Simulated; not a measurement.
# CoAl, a composed functional: a self-consistent calculation at fixed positions

Program: an electronic-structure code (development build), plane waves with its own PAW datasets. The cell is a known structure type with other elements put in, then strained and with its atoms displaced. It was generated, and needn't be a real material.

## Input

Lengths are in Å, energies in eV and positions fractional. Keys for the starting density, mixing and convergence are left out.

```yaml
crystal:
  lattice:
    - [2.774043, 0.022689, -0.078901]
    - [0.022689, 2.705928, 0.031188]
    - [-0.078901, 0.031188, 2.910349]
  atoms:
    - { symbol: Co, position: [0.485654, 0.466701, 0.514478] }
    - { symbol: Al, position: [0.007269, 0.014614, 0.971947] }
kpoints:
  mp_grid: { grid: [5, 5, 4], shift: [0, 0, 0] }
magnetization:
  spin_polarized: false
scf:
  occupations: { method: fermi_dirac }
hamiltonian:
  pseudopotentials: { kind: paw }
  xc:
    exchange: pbe
    correlation: pbe
    exx: { coeff: 0.432, omega: 0.178 }
basis:
  ecutwfc: 420
```

## Result

The hybrid ran on the mesh above. Its free energy and density were then corrected to a 6×7×6 mesh, by adding the change that a PBE run showed between the two meshes.

- Free energy: -5661.3977 eV per cell, -2830.6989 eV per atom (its zero depends on the PAW datasets)
- Valence electrons: 20
- k-points at the start of the run: 51
- Spin: not polarised

Electrons near each atom are the smooth valence density's integral over a sphere (radii in Å: Co 1.39, Al 1.40). The spheres may overlap, only waves up to 11 Å⁻¹ are summed, and the values aren't ionic charges.

| Atom | Electrons |
|---|---|
| Co 1 | 17.33 |
| Al 2 | 2.87 |

Long-wave Fourier components of the smooth valence density, as its integral over the cell times exp(-iG·r), in electrons:

| h k l | d, Å | Re | Im |
|---|---|---|---|
| 0 0 1 | 2.906 | -12.0 | 1.26 |
| 1 0 0 | 2.771 | -11.8 | -1.13 |
| 0 1 0 | 2.705 | -11.4 | -2.55 |
| 1 0 -1 | 2.064 | 9.57 | 1.79 |
| 0 1 1 | 2.003 | 9.36 | 1.11 |
| 0 1 -1 | 1.958 | 8.79 | 2.80 |
| 1 1 0 | 1.953 | 8.77 | 2.77 |
| 1 0 1 | 1.952 | 9.17 | -0.03 |
| 1 -1 0 | 1.919 | 8.96 | -1.10 |
| 1 -1 -1 | 1.643 | -8.04 | 0.25 |
| 1 1 -1 | 1.638 | -7.42 | -2.95 |
| 1 1 1 | 1.604 | -7.67 | -1.59 |
| 1 -1 1 | 1.562 | -7.42 | 1.51 |
| 0 0 2 | 1.453 | 6.58 | -1.27 |

This state isn't known to be the ground state.
